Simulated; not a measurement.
# Pd2Cl4, PBE: a self-consistent calculation at fixed positions

Program: an electronic-structure code (development build), plane waves with its own PAW datasets. The cell is strained, with displaced atoms. It was generated, and needn't be a real material.

## Input

Lengths are in Å, energies in eV and positions fractional. Keys for the starting density, mixing and convergence are left out.

```yaml
crystal:
  lattice:
    - [3.683772, 0.048276, -0.076494]
    - [0.042321, 3.281925, -0.011969]
    - [-0.220847, -0.039417, 11.211284]
  atoms:
    - { symbol: Pd, position: [0.983553, 0.48358, 0.005112] }
    - { symbol: Pd, position: [0.500945, 0.014164, 0.497827] }
    - { symbol: Cl, position: [0.17881, 0.001303, 0.134853] }
    - { symbol: Cl, position: [0.338874, 0.497207, 0.630658] }
    - { symbol: Cl, position: [0.662487, 0.505638, 0.37606] }
    - { symbol: Cl, position: [0.817214, 0.006955, 0.857829] }
kpoints:
  mp_grid: { grid: [5, 6, 2], shift: [0.5, 0.5, 0.0] }
magnetization:
  spin_polarized: false
scf:
  occupations: { method: fermi_dirac }
  lower_state_search: "off"
hamiltonian:
  pseudopotentials: { kind: paw }
  xc: pbe
basis:
  ecutwfc: 420
```

## Result

- Free energy: -18266.0646 eV per cell, -3044.3441 eV per atom (its zero depends on the PAW datasets)
- Energy extrapolated to zero smearing: -18266.0597 eV per cell
- Valence electrons: 64
- k-points at the start of the run: 30
- Spin: not polarised

Electrons near each atom are the smooth valence density's integral over a sphere (radii in Å: Pd 1.40, Cl 1.28). The spheres may overlap, only waves up to 11 Å⁻¹ are summed, and the values aren't ionic charges.

| Atom | Electrons |
|---|---|
| Pd 1 | 17.34 |
| Pd 2 | 17.55 |
| Cl 3 | 6.28 |
| Cl 4 | 6.27 |
| Cl 5 | 6.36 |
| Cl 6 | 6.19 |

Long-wave Fourier components of the smooth valence density, as its integral over the cell times exp(-iG·r), in electrons:

| h k l | d, Å | Re | Im |
|---|---|---|---|
| 0 0 1 | 11.204 | -0.69 | -0.38 |
| 0 0 2 | 5.602 | 29.0 | -0.64 |
| 0 0 3 | 3.735 | -1.18 | -2.76 |
| 1 0 0 | 3.681 | -0.97 | 1.50 |
| 1 0 -1 | 3.539 | 31.7 | 1.37 |
| 1 0 1 | 3.456 | 29.9 | 0.67 |
| 0 1 0 | 3.281 | 0.01 | -2.54 |
| 0 1 -1 | 3.154 | -14.2 | -0.56 |
| 0 1 1 | 3.143 | -13.8 | -0.12 |
| 1 0 -2 | 3.135 | 11.9 | 2.43 |
| 1 0 2 | 3.021 | -12.3 | 0.05 |
| 0 1 -2 | 2.839 | -0.75 | -3.06 |
| 0 1 2 | 2.823 | -0.95 | -1.12 |
| 0 0 4 | 2.801 | 9.74 | -0.84 |

This state isn't known to be the ground state.
